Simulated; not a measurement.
# N6FeC6Ag3, a composed functional: a self-consistent calculation at fixed positions

Program: an electronic-structure code (development build), plane waves with its own PAW datasets. The cell is a crystal's, with a point defect. It was generated, and needn't be a real material.

## Input

Lengths are in Å, energies in eV and positions fractional. Keys for the starting density, mixing and convergence are left out.

```yaml
crystal:
  lattice:
    - [6.775024, -0.016351, 0.10078]
    - [-3.401672, 5.928467, -0.234983]
    - [0.112819, -0.238611, 7.711025]
  atoms:
    - { symbol: "N", position: [0.34237, 0.996429, 0.270822] }
    - { symbol: "N", position: [0.999117, 0.34261, 0.270379] }
    - { symbol: "N", position: [0.660151, 0.659002, 0.269182] }
    - { symbol: "N", position: [0.002212, 0.659426, 0.732522] }
    - { symbol: "N", position: [0.653227, 0.00113, 0.731628] }
    - { symbol: "N", position: [0.344497, 0.340994, 0.729645] }
    - { symbol: Fe, position: [0.001731, 0.00097, 0.00275] }
    - { symbol: C, position: [0.225079, 0.002409, 0.162006] }
    - { symbol: C, position: [0.001233, 0.228181, 0.158049] }
    - { symbol: C, position: [0.773382, 0.773588, 0.159149] }
    - { symbol: C, position: [0.997534, 0.772743, 0.845385] }
    - { symbol: C, position: [0.771233, 0.999713, 0.843283] }
    - { symbol: C, position: [0.225936, 0.224947, 0.842397] }
    - { symbol: Ag, position: [0.50343, 0.999839, 0.500234] }
    - { symbol: Ag, position: [0.001745, 0.501464, 0.498051] }
    - { symbol: Ag, position: [0.50265, 0.504908, 0.498541] }
kpoints:
  mp_grid: { grid: [3, 3, 3], shift: [0.0, 0.5, 0.0] }
magnetization:
  spin_polarized: false
scf:
  occupations: { method: gaussian, width: 0.0732 }
  lower_state_search: "off"
hamiltonian:
  pseudopotentials: { kind: paw }
  xc: { exchange: r2scan, correlation: pbesol }
basis:
  ecutwfc: 500
```

## Result

- Free energy: -31150.1669 eV per cell, -1946.8854 eV per atom (its zero depends on the PAW datasets)
- Energy extrapolated to zero smearing: -31150.1384 eV per cell
- Valence electrons: 127
- k-points at the start of the run: 14
- Spin: not polarised

Electrons near each atom are the smooth valence density's integral over a sphere (radii in Å: N 1.02, Fe 1.40, C 1.06, Ag 1.40). The spheres may overlap, only waves up to 11 Å⁻¹ are summed, and the values aren't ionic charges.

| Atom | Electrons |
|---|---|
| N 1 | 5.30 |
| N 2 | 5.49 |
| N 3 | 5.35 |
| N 4 | 5.46 |
| N 5 | 5.29 |
| N 6 | 5.26 |
| Fe 7 | 16.87 |
| C 8 | 4.48 |
| C 9 | 4.77 |
| C 10 | 4.53 |
| C 11 | 4.75 |
| C 12 | 4.43 |
| C 13 | 4.41 |
| Ag 14 | 18.02 |
| Ag 15 | 18.16 |
| Ag 16 | 17.98 |

Long-wave Fourier components of the smooth valence density, as the integral over the cell of the density times exp(-iG·r), in electrons:

| h k l | d, Å | Re | Im |
|---|---|---|---|
| 0 0 1 | 7.697 | -29.3 | -0.72 |
| 0 1 0 | 5.912 | 5.64 | 0.66 |
| 1 -1 0 | 5.886 | 5.36 | 0.41 |
| 1 0 0 | 5.868 | 5.43 | 0.30 |
| 0 1 -1 | 4.835 | 34.1 | -0.80 |
| 1 -1 1 | 4.808 | 34.4 | -0.99 |
| 1 0 -1 | 4.679 | 33.9 | 0.19 |
| 1 0 1 | 4.655 | 34.0 | -1.01 |
| 0 1 1 | 4.554 | 33.6 | -0.48 |
| 1 -1 -1 | 4.553 | 33.5 | -0.28 |
| 0 0 2 | 3.849 | 26.8 | 0.48 |
| 1 -2 0 | 3.412 | -15.9 | -0.19 |
| 1 1 0 | 3.401 | -15.9 | -0.34 |
| 2 -1 0 | 3.386 | -15.5 | -0.62 |

This state isn't known to be the ground state. Spin polarisation was switched off, and a magnetic state may lie much lower.
